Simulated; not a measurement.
# BiSiTe3, a composed functional: a self-consistent calculation at fixed positions

Program: an electronic-structure code (development build), plane waves with its own PAW datasets. The cell is a known structure type with other elements put in, then strained and with its atoms displaced. It was generated, and needn't be a real material.

## Input

Lengths are in Å, energies in eV and positions fractional. Keys for the starting density, mixing and convergence are left out.

```yaml
crystal:
  lattice:
    - [3.685113, 6.254119, -0.043123]
    - [-3.665419, 6.242748, -0.086607]
    - [0.043849, -0.075527, 7.531105]
  atoms:
    - { symbol: Bi, position: [0.345002, 0.335243, 0.531025] }
    - { symbol: Si, position: [0.978329, 0.005347, 0.349269] }
    - { symbol: Te, position: [0.018737, 0.693226, 0.258687] }
    - { symbol: Te, position: [0.404658, 0.952498, 0.266346] }
    - { symbol: Te, position: [0.668082, 0.348396, 0.225937] }
kpoints:
  mp_grid: { grid: [3, 3, 3], shift: [0.0, 0.0, 0.0] }
magnetization:
  spin_polarized: false
scf:
  occupations: { method: fermi_dirac }
  lower_state_search: "off"
hamiltonian:
  pseudopotentials: { kind: paw }
  xc: { exchange: r2scan, correlation: pbe }
basis:
  ecutwfc: 500
```

## Result

- Free energy: -34027.8722 eV per cell, -6805.5744 eV per atom (its zero depends on the PAW datasets)
- Energy extrapolated to zero smearing: -34027.8064 eV per cell
- Valence electrons: 67
- k-points at the start of the run: 14
- Spin: not polarised

Electrons near each atom are the smooth valence density's integral over a sphere (radii in Å: Bi 1.40, Si 1.40, Te 1.40). The spheres may overlap, only waves up to 11 Å⁻¹ are summed, and the values aren't ionic charges.

| Atom | Electrons |
|---|---|
| Bi 1 | 12.55 |
| Si 2 | 3.27 |
| Te 3 | 14.20 |
| Te 4 | 13.89 |
| Te 5 | 13.97 |

Long-wave Fourier components of the smooth valence density, as its integral over the cell times exp(-iG·r), in electrons:

| h k l | d, Å | Re | Im |
|---|---|---|---|
| 0 0 1 | 7.529 | -14.9 | -43.4 |
| 1 0 0 | 6.344 | -8.73 | -7.32 |
| 0 1 0 | 6.326 | -2.99 | -5.08 |
| 1 1 0 | 6.247 | -0.58 | 12.7 |
| 0 1 -1 | 4.893 | -4.93 | 10.2 |
| 1 1 -1 | 4.857 | 6.73 | -5.50 |
| 1 0 -1 | 4.852 | -0.01 | 10.4 |
| 1 0 1 | 4.851 | 8.59 | 12.2 |
| 0 1 1 | 4.795 | 9.23 | 3.43 |
| 1 1 1 | 4.760 | 5.54 | -14.0 |
| 0 0 2 | 3.765 | -24.0 | -1.70 |
| 1 -1 0 | 3.675 | -9.04 | -23.4 |
| 2 1 0 | 3.629 | 5.96 | 30.4 |
| 1 2 0 | 3.619 | -9.20 | -25.1 |

This state isn't known to be the ground state.
